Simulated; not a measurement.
# La6Ga2, a composed functional: a self-consistent calculation at fixed positions

Program: an electronic-structure code (development build), plane waves with its own PAW datasets. The cell is strained, with displaced atoms. It was generated, and needn't be a real material.

## Input

Lengths are in Å, energies in eV and positions fractional. Keys for the starting density, mixing and convergence are left out.

```yaml
crystal:
  lattice:
    - [11.73512, -0.19218, 0.072348]
    - [-0.09609, 5.722832, -0.04312]
    - [0.036174, -0.04312, 5.693166]
  atoms:
    - { symbol: La, position: [0.974668, 0.391892, 0.475428] }
    - { symbol: La, position: [0.479893, 0.472369, 0.348967] }
    - { symbol: La, position: [0.247071, 0.052191, 0.544292] }
    - { symbol: La, position: [0.751358, 0.095601, 0.603585] }
    - { symbol: La, position: [0.208953, 0.580633, 0.04527] }
    - { symbol: La, position: [0.745022, 0.479498, 0.006676] }
    - { symbol: Ga, position: [0.968102, 0.972492, 0.010304] }
    - { symbol: Ga, position: [0.473191, 0.005442, 0.050413] }
kpoints:
  mp_grid: { grid: [1, 2, 2], shift: [0, 0, 0] }
magnetization:
  spin_polarized: false
scf:
  occupations: { method: fermi_dirac }
hamiltonian:
  pseudopotentials: { kind: paw }
  xc:
    exchange: hjs_pbesol
    correlation: pbesol
    exx: { coeff: 0.314, omega: 0.192 }
basis:
  ecutwfc: 420
```

## Result

The hybrid ran on the mesh above. Its free energy and density were then corrected to a 2×3×3 mesh, by adding the change that a PBEsol run showed between the two meshes.

- Free energy: -44691.7154 eV per cell, -5586.4644 eV per atom (its zero depends on the PAW datasets)
- Valence electrons: 92
- k-points at the start of the run: 4
- Spin: not polarised

Electrons near each atom are the smooth valence density's integral over a sphere (radii in Å: La 1.40, Ga 1.40). The spheres may overlap, only waves up to 11 Å⁻¹ are summed, and the values aren't ionic charges.

| Atom | Electrons |
|---|---|
| La 1 | 8.12 |
| La 2 | 8.07 |
| La 3 | 8.02 |
| La 4 | 8.17 |
| La 5 | 8.03 |
| La 6 | 8.10 |
| Ga 7 | 11.57 |
| Ga 8 | 11.62 |

Long-wave Fourier components of the smooth valence density, as its integral over the cell times exp(-iG·r), in electrons:

| h k l | d, Å | Re | Im |
|---|---|---|---|
| 1 0 0 | 11.730 | 2.43 | 1.09 |
| 2 0 0 | 5.865 | 6.16 | 8.44 |
| 0 1 0 | 5.720 | 8.28 | -9.11 |
| 0 0 1 | 5.692 | 11.8 | -7.62 |
| 1 -1 0 | 5.210 | -6.40 | -1.44 |
| 1 0 1 | 5.146 | -6.37 | 8.69 |
| 1 0 -1 | 5.097 | 4.05 | -5.58 |
| 1 1 0 | 5.076 | 6.39 | -1.78 |
| 2 -1 0 | 4.164 | 7.11 | 6.98 |
| 2 0 1 | 4.110 | 11.8 | -11.1 |
| 0 1 -1 | 4.065 | 6.45 | 4.56 |
| 2 0 -1 | 4.060 | 8.05 | 14.3 |
| 2 1 0 | 4.029 | 11.7 | 7.81 |
| 0 1 1 | 4.005 | 10.3 | 19.3 |

This state isn't known to be the ground state.
